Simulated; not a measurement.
# Ca16O16, r2SCAN +U: a self-consistent calculation at fixed positions

Program: an electronic-structure code (development build), plane waves with its own PAW datasets. The cell is a crystal's, with a point defect. It was generated, and needn't be a real material.

## Input

Lengths are in Å, energies in eV and positions fractional. Keys for the starting density, mixing and convergence are left out.

```yaml
crystal:
  lattice:
    - [-4.76502298, 4.76502298, 4.76502298]
    - [4.76502298, -4.76502298, 4.76502298]
    - [4.76502298, 4.76502298, -4.76502298]
  atoms:
    - { symbol: Ca, position: [0.986868188, 0.986868188, 0.0] }
    - { symbol: Ca, position: [0.986868188, 0.25, 0.736868188] }
    - { symbol: Ca, position: [0.0, 0.5, 0.5] }
    - { symbol: Ca, position: [0.0, 0.75, 0.25] }
    - { symbol: Ca, position: [0.25, 0.986868188, 0.736868188] }
    - { symbol: Ca, position: [0.25, 0.25, 0.5] }
    - { symbol: Ca, position: [0.25, 0.513131812, 0.263131812] }
    - { symbol: Ca, position: [0.25, 0.75, 0.0] }
    - { symbol: Ca, position: [0.5, 0.0, 0.5] }
    - { symbol: Ca, position: [0.513131812, 0.25, 0.263131812] }
    - { symbol: Ca, position: [0.513131812, 0.513131812, 0.0] }
    - { symbol: Ca, position: [0.5, 0.75, 0.75] }
    - { symbol: Ca, position: [0.75, 0.0, 0.25] }
    - { symbol: Ca, position: [0.75, 0.25, 0.0] }
    - { symbol: Ca, position: [0.75, 0.5, 0.75] }
    - { symbol: Ca, position: [0.75, 0.75, 0.5] }
    - { symbol: O, position: [0.5, 0.5, 0.5] }
    - { symbol: O, position: [0.5, 0.75, 0.25] }
    - { symbol: O, position: [0.5, 0.0, 0.0] }
    - { symbol: O, position: [0.5, 0.25, 0.75] }
    - { symbol: O, position: [0.75, 0.5, 0.25] }
    - { symbol: O, position: [0.75, 0.75, 0.0] }
    - { symbol: O, position: [0.75, 0.0, 0.75] }
    - { symbol: O, position: [0.75, 0.25, 0.5] }
    - { symbol: O, position: [0.0, 0.5, 0.0] }
    - { symbol: O, position: [0.0, 0.75, 0.75] }
    - { symbol: O, position: [0.0, 0.0, 0.5] }
    - { symbol: O, position: [0.0, 0.25, 0.25] }
    - { symbol: O, position: [0.25, 0.5, 0.75] }
    - { symbol: O, position: [0.25, 0.75, 0.5] }
    - { symbol: O, position: [0.25, 0.0, 0.25] }
    - { symbol: O, position: [0.25, 0.25, 0.0] }
kpoints:
  mp_grid: { grid: [3, 3, 3], shift: [0.5, 0.5, 0.5] }
magnetization:
  spin_polarized: true
  initial_magnetization: 1.0
scf:
  occupations: { method: fermi_dirac }
hamiltonian:
  pseudopotentials: { kind: paw }
  xc: r2scan
  hubbard:
    projectors: all-electron-ortho-atomic
    sites: [{ species: O, l: p, u_eff: 7.07 }]
basis:
  ecutwfc: 500
total_charge: 1
```

## Result

- Free energy: -38288.9459 eV per cell, -1196.5296 eV per atom (its zero depends on the PAW datasets)
- Energy extrapolated to zero smearing: -38288.9459 eV per cell
- Valence electrons: 255
- k-points at the start of the run: 14 (the crystal's symmetry wasn't imposed)
- Spin: collinear

Electrons near each atom are the smooth valence density's integral over a sphere (radii in Å: Ca 1.40, O 0.95). The spheres may overlap, only waves up to 11 Å⁻¹ are summed, and the values aren't ionic charges. The spin moments are the program's own, from other spheres that don't overlap.

| Atom | Electrons | Spin moment, μB |
|---|---|---|
| Ca 1 | 8.61 | 0.00 |
| Ca 2 | 8.61 | 0.00 |
| Ca 3 | 8.61 | 0.00 |
| Ca 4 | 8.61 | 0.00 |
| Ca 5 | 8.61 | 0.00 |
| Ca 6 | 8.60 | 0.00 |
| Ca 7 | 8.61 | 0.00 |
| Ca 8 | 8.61 | 0.00 |
| Ca 9 | 8.61 | 0.00 |
| Ca 10 | 8.61 | 0.00 |
| Ca 11 | 8.61 | 0.00 |
| Ca 12 | 8.61 | 0.00 |
| Ca 13 | 8.61 | 0.00 |
| Ca 14 | 8.60 | 0.00 |
| Ca 15 | 8.61 | 0.00 |
| Ca 16 | 8.60 | 0.00 |
| O 17 | 5.80 | 0.00 |
| O 18 | 5.80 | 0.00 |
| O 19 | 5.80 | 0.00 |
| O 20 | 5.80 | 0.00 |
| O 21 | 5.80 | 0.00 |
| O 22 | 5.83 | 0.00 |
| O 23 | 5.80 | 0.00 |
| O 24 | 5.83 | 0.00 |
| O 25 | 5.80 | 0.00 |
| O 26 | 5.80 | 0.00 |
| O 27 | 5.80 | 0.00 |
| O 28 | 5.80 | 0.00 |
| O 29 | 5.80 | 0.00 |
| O 30 | 5.83 | 0.00 |
| O 31 | 5.80 | 0.00 |
| O 32 | 5.49 | 0.89 |

Long-wave Fourier components of the smooth valence density, as its integral over the cell times exp(-iG·r), in electrons:

| h k l | d, Å | Re | Im |
|---|---|---|---|
| 0 0 1 | 6.739 | -3.10 | 0.00 |
| 0 1 0 | 6.739 | 0.00 | 3.06 |
| 0 1 -1 | 6.739 | 0.00 | 3.06 |
| 1 0 0 | 6.739 | 0.00 | 3.10 |
| 1 0 -1 | 6.739 | 0.00 | 3.10 |
| 1 -1 0 | 6.739 | -3.06 | 0.00 |
| 1 1 -1 | 4.765 | 0.27 | 0.00 |
| 1 -1 1 | 4.765 | -0.27 | 0.00 |
| 1 -1 -1 | 4.765 | -0.27 | 0.00 |
| 0 1 1 | 3.891 | 0.00 | 2.41 |
| 0 1 -2 | 3.891 | 0.00 | 2.41 |
| 0 2 -1 | 3.891 | 2.27 | 0.00 |
| 1 0 1 | 3.891 | 0.00 | 2.44 |
| 1 0 -2 | 3.891 | 0.00 | 2.44 |

This state isn't known to be the ground state.
